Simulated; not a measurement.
# Ce2, r2SCAN +U: a self-consistent calculation at fixed positions

Program: an electronic-structure code (development build), plane waves with its own PAW datasets. The cell is a known structure type with other elements put in, at an estimated volume. It was generated, and needn't be a real material.

## Input

Lengths are in Å, energies in eV and positions fractional. Keys for the starting density, mixing and convergence are left out.

```yaml
crystal:
  lattice:
    - [1.897251, 3.286134, 0.0]
    - [-1.897251, 3.286134, 0.0]
    - [0.0, 0.0, 5.968707]
  atoms:
    - { symbol: Ce, position: [0.33333, 0.33334, 0.25], spin: 1.0 }
    - { symbol: Ce, position: [0.66666, 0.66667, 0.75], spin: 1.0 }
kpoints:
  mp_grid: { grid: [6, 6, 3], shift: [0.0, 0.0, 0.5] }
magnetization:
  spin_polarized: true
scf:
  occupations: { method: fermi_dirac }
hamiltonian:
  pseudopotentials: { kind: paw }
  xc: r2scan
  hubbard:
    projectors: all-electron-ortho-atomic
    sites: [{ species: Ce, l: f, u_eff: 2.64 }]
basis:
  ecutwfc: 500
```

## Result

- Free energy: -13178.6791 eV per cell, -6589.3395 eV per atom (its zero depends on the PAW datasets)
- Energy extrapolated to zero smearing: -13178.6398 eV per cell
- Valence electrons: 24
- k-points at the start of the run: 56 (the crystal's symmetry wasn't imposed)
- Spin: collinear
- Total spin moment of the cell: about 3.4 μB

Electrons near each atom are the smooth valence density's integral over a sphere (radii in Å: Ce 1.40). The spheres may overlap, only waves up to 11 Å⁻¹ are summed, and the values aren't ionic charges. The spin moments are the program's own, from other spheres that don't overlap.

| Atom | Electrons | Spin moment, μB |
|---|---|---|
| Ce 1 | 9.32 | 1.42 |
| Ce 2 | 9.32 | 1.42 |

Long-wave Fourier components of the smooth valence density, as its integral over the cell times exp(-iG·r), in electrons:

| h k l | d, Å | Re | Im |
|---|---|---|---|
| 0 1 0 | 3.286 | -5.16 | 0.00 |
| 1 0 0 | 3.286 | -5.17 | 0.00 |
| 1 1 0 | 3.286 | -5.16 | 0.00 |
| 0 0 2 | 2.984 | -8.91 | 0.00 |
| 0 1 1 | 2.879 | -7.29 | 0.00 |
| 0 1 -1 | 2.879 | 7.29 | 0.00 |
| 1 0 1 | 2.879 | -7.29 | 0.00 |
| 1 0 -1 | 2.879 | 7.29 | 0.00 |
| 1 1 1 | 2.879 | 7.29 | 0.00 |
| 1 1 -1 | 2.879 | -7.29 | 0.00 |
| 0 1 2 | 2.209 | 2.38 | 0.00 |
| 0 1 -2 | 2.209 | 2.38 | 0.00 |
| 1 0 2 | 2.209 | 2.33 | 0.00 |
| 1 0 -2 | 2.209 | 2.33 | 0.00 |

This state isn't known to be the ground state. An open f shell has many self-consistent states, and a run often ends in a higher one.
